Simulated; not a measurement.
# Ho4Ag4Sn4, PBE: a self-consistent calculation at fixed positions

Program: an electronic-structure code (development build), plane waves with its own PAW datasets. The cell matches entry 7209338 of the Crystallography Open Database, at 0.969 times its volume per atom.

## Input

Lengths are in Å, energies in eV and positions fractional. Keys for the starting density, mixing and convergence are left out.

```yaml
crystal:
  lattice:
    - [4.62239411, 0.0, 7.23931029]
    - [-2.31119705, 4.00311004, 0.0]
    - [4.62239411, 0.0, -7.23931029]
  symmetry: { detect: false, time_reversal: true }
  atoms:
    - { symbol: Ho, position: [0.0, 0.0, 0.0], spin: 4.0 }
    - { symbol: Ho, position: [0.5, 0.0, 0.5], spin: 4.0 }
    - { symbol: Ho, position: [0.25, 0.0, 0.75], spin: 4.0 }
    - { symbol: Ho, position: [0.75, 0.0, 0.25], spin: 4.0 }
    - { symbol: Ag, position: [0.012, 0.6667, 0.3213] }
    - { symbol: Ag, position: [0.512, 0.6667, 0.8213] }
    - { symbol: Ag, position: [0.42865, 0.3333, 0.23795] }
    - { symbol: Ag, position: [0.92865, 0.3333, 0.73795] }
    - { symbol: Sn, position: [0.30675, 0.6667, 0.02655] }
    - { symbol: Sn, position: [0.80675, 0.6667, 0.52655] }
    - { symbol: Sn, position: [0.2234, 0.3333, 0.4432] }
    - { symbol: Sn, position: [0.7234, 0.3333, 0.9432] }
kpoints:
  mp_grid: { grid: [3, 5, 3], shift: [0.0, 0.0, 0.0] }
magnetization:
  spin_polarized: true
scf:
  occupations: { method: fermi_dirac }
  lower_state_search: standard
hamiltonian:
  pseudopotentials: { kind: paw }
  xc: pbe
basis:
  ecutwfc: 420
```

## Result

- Free energy: -99742.6442 eV per cell, -8311.8870 eV per atom (its zero depends on the PAW datasets)
- Energy extrapolated to zero smearing: -99742.4297 eV per cell
- Valence electrons: 216
- k-points at the start of the run: 23
- Spin: collinear

Electrons near each atom are the smooth valence density's integral over a sphere (radii in Å: Ho 1.40, Ag 1.40, Sn 1.40). The spheres may overlap, only waves up to 11 Å⁻¹ are summed, and the values aren't ionic charges. The spin moments are the program's own, from other spheres that don't overlap.

| Atom | Electrons | Spin moment, μB |
|---|---|---|
| Ho 1 | 18.89 | 3.61 |
| Ho 2 | 18.89 | 3.61 |
| Ho 3 | 18.89 | 3.61 |
| Ho 4 | 18.89 | 3.61 |
| Ag 5 | 18.26 | 0.00 |
| Ag 6 | 18.26 | 0.00 |
| Ag 7 | 18.25 | 0.00 |
| Ag 8 | 18.25 | 0.00 |
| Sn 9 | 12.46 | 0.00 |
| Sn 10 | 12.46 | 0.00 |
| Sn 11 | 12.46 | 0.00 |
| Sn 12 | 12.46 | 0.00 |

Long-wave Fourier components of the smooth valence density, as its integral over the cell times exp(-iG·r), in electrons:

| h k l | d, Å | Re | Im |
|---|---|---|---|
| 1 0 1 | 4.003 | 13.5 | -0.02 |
| 1 -1 1 | 4.003 | 13.5 | -0.02 |
| 0 1 0 | 4.003 | 13.5 | 0.00 |
| 2 0 -2 | 3.620 | -16.4 | -24.5 |
| 0 0 2 | 3.503 | -13.6 | 23.7 |
| 2 0 0 | 3.503 | 13.5 | 23.7 |
| 0 1 -2 | 3.503 | 13.6 | 23.7 |
| 2 -1 0 | 3.503 | -13.5 | -23.7 |
| 1 1 -1 | 3.503 | -13.5 | -23.7 |
| 1 -1 -1 | 3.503 | 13.5 | 23.7 |
| 1 0 -3 | 2.685 | 80.3 | 10.1 |
| 3 0 -1 | 2.685 | 80.3 | 10.1 |
| 1 1 -3 | 2.685 | 80.3 | 10.1 |
| 3 -1 -1 | 2.685 | 80.3 | 10.1 |

This state isn't known to be the ground state. An open f shell has many self-consistent states, and a run often ends in a higher one.
